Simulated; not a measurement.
# Cd4Rb4H2, a composed functional: a self-consistent calculation at fixed positions

Program: an electronic-structure code (development build), plane waves with its own PAW datasets. The cell is a known structure type with other elements put in, then strained and with its atoms displaced. It was generated, and needn't be a real material.

## Input

Lengths are in Å, energies in eV and positions fractional. Keys for the starting density, mixing and convergence are left out.

```yaml
crystal:
  lattice:
    - [0.171215, 0.004215, 6.4613]
    - [7.275705, -0.08549, 0.193626]
    - [3.473348, 6.508398, -3.129439]
  atoms:
    - { symbol: Cd, position: [0.870327, 0.294409, 0.790494] }
    - { symbol: Cd, position: [0.104364, 0.716267, 0.202817] }
    - { symbol: Cd, position: [0.60368, 0.095705, 0.197011] }
    - { symbol: Cd, position: [0.411072, 0.908906, 0.797935] }
    - { symbol: Rb, position: [0.138509, 0.171825, 0.313939] }
    - { symbol: Rb, position: [0.846486, 0.817631, 0.700902] }
    - { symbol: Rb, position: [0.354729, 0.511176, 0.708444] }
    - { symbol: Rb, position: [0.654786, 0.48081, 0.318149] }
    - { symbol: H, position: [0.253424, 0.000486, 0.008853] }
    - { symbol: H, position: [0.754443, 0.026933, 0.977092] }
kpoints:
  mp_grid: { grid: [2, 2, 2], shift: [0, 0, 0] }
magnetization:
  spin_polarized: false
scf:
  occupations: { method: fermi_dirac, width: 0.0298 }
hamiltonian:
  pseudopotentials: { kind: paw }
  xc: { exchange: pbesol, correlation: pbesol, exx: { coeff: 0.254 } }
basis:
  ecutwfc: 420
```

## Result

The hybrid ran on the mesh above. Its free energy and density were then corrected to a 3×3×3 mesh, by adding the change that a PBEsol run showed between the two meshes.

- Free energy: -45792.9689 eV per cell, -4579.2969 eV per atom (its zero depends on the PAW datasets)
- Valence electrons: 118
- k-points at the start of the run: 8
- Spin: not polarised

Electrons near each atom are the smooth valence density's integral over a sphere (radii in Å: Cd 1.40, Rb 1.40, H 0.66). The spheres may overlap, only waves up to 11 Å⁻¹ are summed, and the values aren't ionic charges.

| Atom | Electrons |
|---|---|
| Cd 1 | 18.70 |
| Cd 2 | 18.67 |
| Cd 3 | 18.70 |
| Cd 4 | 18.70 |
| Rb 5 | 7.48 |
| Rb 6 | 7.48 |
| Rb 7 | 7.49 |
| Rb 8 | 7.49 |
| H 9 | 0.53 |
| H 10 | 0.55 |

Long-wave Fourier components of the smooth valence density, as its integral over the cell times exp(-iG·r), in electrons:

| h k l | d, Å | Re | Im |
|---|---|---|---|
| 0 0 1 | 6.552 | 13.1 | 1.13 |
| 0 1 0 | 6.420 | 15.2 | -0.45 |
| 0 1 1 | 6.292 | 12.8 | -0.52 |
| 1 0 0 | 5.795 | -2.65 | 4.11 |
| 1 0 -1 | 5.785 | 1.58 | 3.76 |
| 1 1 0 | 4.958 | 6.41 | 0.95 |
| 1 -1 -1 | 4.703 | 0.83 | 1.29 |
| 1 1 -1 | 3.982 | -37.7 | 3.60 |
| 1 1 1 | 3.926 | 37.1 | 1.56 |
| 1 -1 0 | 3.852 | -40.9 | -2.11 |
| 1 -1 -2 | 3.790 | 39.1 | -1.23 |
| 0 1 -1 | 3.784 | 6.81 | 1.80 |
| 0 1 2 | 3.705 | 4.05 | -1.68 |
| 0 2 1 | 3.633 | -49.3 | 1.03 |

This state isn't known to be the ground state.
